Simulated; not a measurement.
# Ta2Al2O8, PBE with spin-orbit coupling: a self-consistent calculation at fixed positions

Program: an electronic-structure code (development build), plane waves with its own PAW datasets. The cell is strained, with displaced atoms. It was generated, and needn't be a real material.

## Input

Lengths are in Å, energies in eV and positions fractional. Keys for the starting density, mixing and convergence are left out.

```yaml
crystal:
  lattice:
    - [-0.029863, 3.853982, 0.001634]
    - [6.162719, -1.974977, -0.019772]
    - [2.010191, -0.018199, -6.185291]
  atoms:
    - { symbol: Ta, position: [0.089652, 0.232642, 0.77444] }
    - { symbol: Ta, position: [0.873849, 0.776454, 0.256572] }
    - { symbol: Al, position: [0.192341, 0.397591, 0.189623] }
    - { symbol: Al, position: [0.82741, 0.608337, 0.810202] }
    - { symbol: O, position: [0.125198, 0.268163, 0.490456] }
    - { symbol: O, position: [0.83667, 0.70347, 0.542499] }
    - { symbol: O, position: [0.264699, 0.513121, 0.873883] }
    - { symbol: O, position: [0.74523, 0.479132, 0.129586] }
    - { symbol: O, position: [0.066658, 0.112585, 0.149045] }
    - { symbol: O, position: [0.953669, 0.888553, 0.89381] }
    - { symbol: O, position: [0.668672, 0.290387, 0.783089] }
    - { symbol: O, position: [0.340126, 0.695946, 0.226213] }
kpoints:
  mp_grid: { grid: [5, 3, 3], shift: [0.5, 0.5, 0.5] }
magnetization:
  noncollinear: true
  spin_orbit: true
scf:
  occupations: { method: fermi_dirac }
hamiltonian:
  pseudopotentials: { kind: paw_fr }
  xc: pbe
basis:
  ecutwfc: 420
```

## Result

- Free energy: -25537.9908 eV per cell, -2128.1659 eV per atom (its zero depends on the PAW datasets)
- Energy extrapolated to zero smearing: -25537.9908 eV per cell
- Valence electrons: 80
- k-points at the start of the run: 23
- Spin: spinor wavefunctions, with every site's spin moment under 0.01 μB

Electrons near each atom are the smooth valence density's integral over a sphere (radii in Å: Ta 1.40, Al 1.40, O 0.95). The spheres may overlap, only waves up to 11 Å⁻¹ are summed, and the values aren't ionic charges.

| Atom | Electrons |
|---|---|
| Ta 1 | 12.28 |
| Ta 2 | 11.89 |
| Al 3 | 3.57 |
| Al 4 | 3.79 |
| O 5 | 5.84 |
| O 6 | 5.95 |
| O 7 | 5.86 |
| O 8 | 5.80 |
| O 9 | 5.79 |
| O 10 | 5.75 |
| O 11 | 5.92 |
| O 12 | 5.84 |

Long-wave Fourier components of the smooth valence density, as its integral over the cell times exp(-iG·r), in electrons:

| h k l | d, Å | Re | Im |
|---|---|---|---|
| 0 0 1 | 6.179 | 9.20 | -0.13 |
| 0 1 0 | 5.840 | -8.13 | -0.75 |
| 0 1 1 | 5.115 | 18.9 | -2.34 |
| 0 1 -1 | 3.706 | -17.5 | 0.02 |
| 1 -1 0 | 3.675 | 20.3 | 1.75 |
| 1 0 0 | 3.644 | 22.4 | 1.65 |
| 1 -1 -1 | 3.306 | 4.11 | 1.84 |
| 1 0 1 | 3.280 | 2.85 | -0.35 |
| 0 1 2 | 3.170 | -0.08 | 1.60 |
| 0 0 2 | 3.090 | -14.1 | 1.31 |
| 0 2 1 | 3.031 | 8.32 | 0.93 |
| 1 -1 1 | 3.030 | -5.49 | -1.76 |
| 1 0 -1 | 3.014 | -2.66 | -1.93 |
| 0 2 0 | 2.920 | -17.1 | -1.00 |

This state isn't known to be the ground state.
